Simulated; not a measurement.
# SrNiO2, PBE with spin-orbit coupling: a self-consistent calculation at fixed positions

Program: an electronic-structure code (development build), plane waves with its own PAW datasets. The cell is a known structure type with other elements put in, then strained and with its atoms displaced. It was generated, and needn't be a real material.

## Input

Lengths are in Å, energies in eV and positions fractional. Keys for the starting density, mixing and convergence are left out.

```yaml
crystal:
  lattice:
    - [3.988578, 0.066642, -0.022181]
    - [0.066642, 4.106583, -0.067278]
    - [-0.019312, -0.058575, 3.48154]
  atoms:
    - { symbol: Sr, position: [0.550126, 0.428101, 0.473859] }
    - { symbol: Ni, position: [0.945668, 0.997843, 0.028432], spin: 2, spin_axis: [-0.00555, -0.01682, 0.99984] }
    - { symbol: O, position: [0.541776, 0.001529, 0.024726] }
    - { symbol: O, position: [0.966431, 0.483465, 0.973016] }
kpoints:
  mp_grid: { grid: [5, 5, 5], shift: [0.0, 0.5, 0.0] }
magnetization:
  noncollinear: true
  spin_orbit: true
scf:
  occupations: { method: fermi_dirac, width: 0.0508 }
hamiltonian:
  pseudopotentials: { kind: paw_fr }
  xc: pbe
basis:
  ecutwfc: 420
```

## Result

- Free energy: -10520.2682 eV per cell, -2630.0670 eV per atom (its zero depends on the PAW datasets)
- Energy extrapolated to zero smearing: -10520.2582 eV per cell
- Valence electrons: 40
- k-points at the start of the run: 125
- Spin: spinor wavefunctions
- Total spin moment of the cell: about (-0.8, 0.0, 0.1) μB

Electrons near each atom are the smooth valence density's integral over a sphere (radii in Å: Sr 1.40, Ni 1.38, O 0.95). The spheres may overlap, only waves up to 11 Å⁻¹ are summed, and the values aren't ionic charges. The spin moments are the program's own, under a smooth weight round each atom that overlaps its neighbours', so an atom can show some of a neighbour's spin and they needn't add up to the total.

| Atom | Electrons | Spin moment (x, y, z), μB |
|---|---|---|
| Sr 1 | 8.22 | 0.00, 0.00, 0.00 |
| Ni 2 | 18.40 | -0.62, 0.03, 0.09 |
| O 3 | 5.79 | -0.22, 0.01, 0.03 |
| O 4 | 5.61 | -0.07, 0.00, 0.01 |

Long-wave Fourier components of the smooth valence density, as its integral over the cell times exp(-iG·r), in electrons:

| h k l | d, Å | Re | Im |
|---|---|---|---|
| 0 1 0 | 4.103 | 9.44 | -3.18 |
| 1 0 0 | 3.987 | 8.38 | 9.43 |
| 0 0 1 | 3.480 | 18.3 | -3.38 |
| 1 1 0 | 2.907 | 8.50 | 5.10 |
| 1 -1 0 | 2.814 | 7.04 | 1.89 |
| 0 1 -1 | 2.698 | 16.4 | 4.47 |
| 1 0 -1 | 2.635 | 14.4 | 5.08 |
| 0 1 1 | 2.612 | 15.6 | -1.62 |
| 1 0 1 | 2.608 | 16.2 | 4.61 |
| 1 1 -1 | 2.266 | -0.15 | 5.86 |
| 1 -1 1 | 2.205 | 2.36 | 3.77 |
| 1 1 1 | 2.198 | 2.26 | 0.96 |
| 1 -1 -1 | 2.172 | 1.37 | 8.21 |
| 0 2 0 | 2.052 | 18.5 | 2.79 |

This state isn't known to be the ground state.
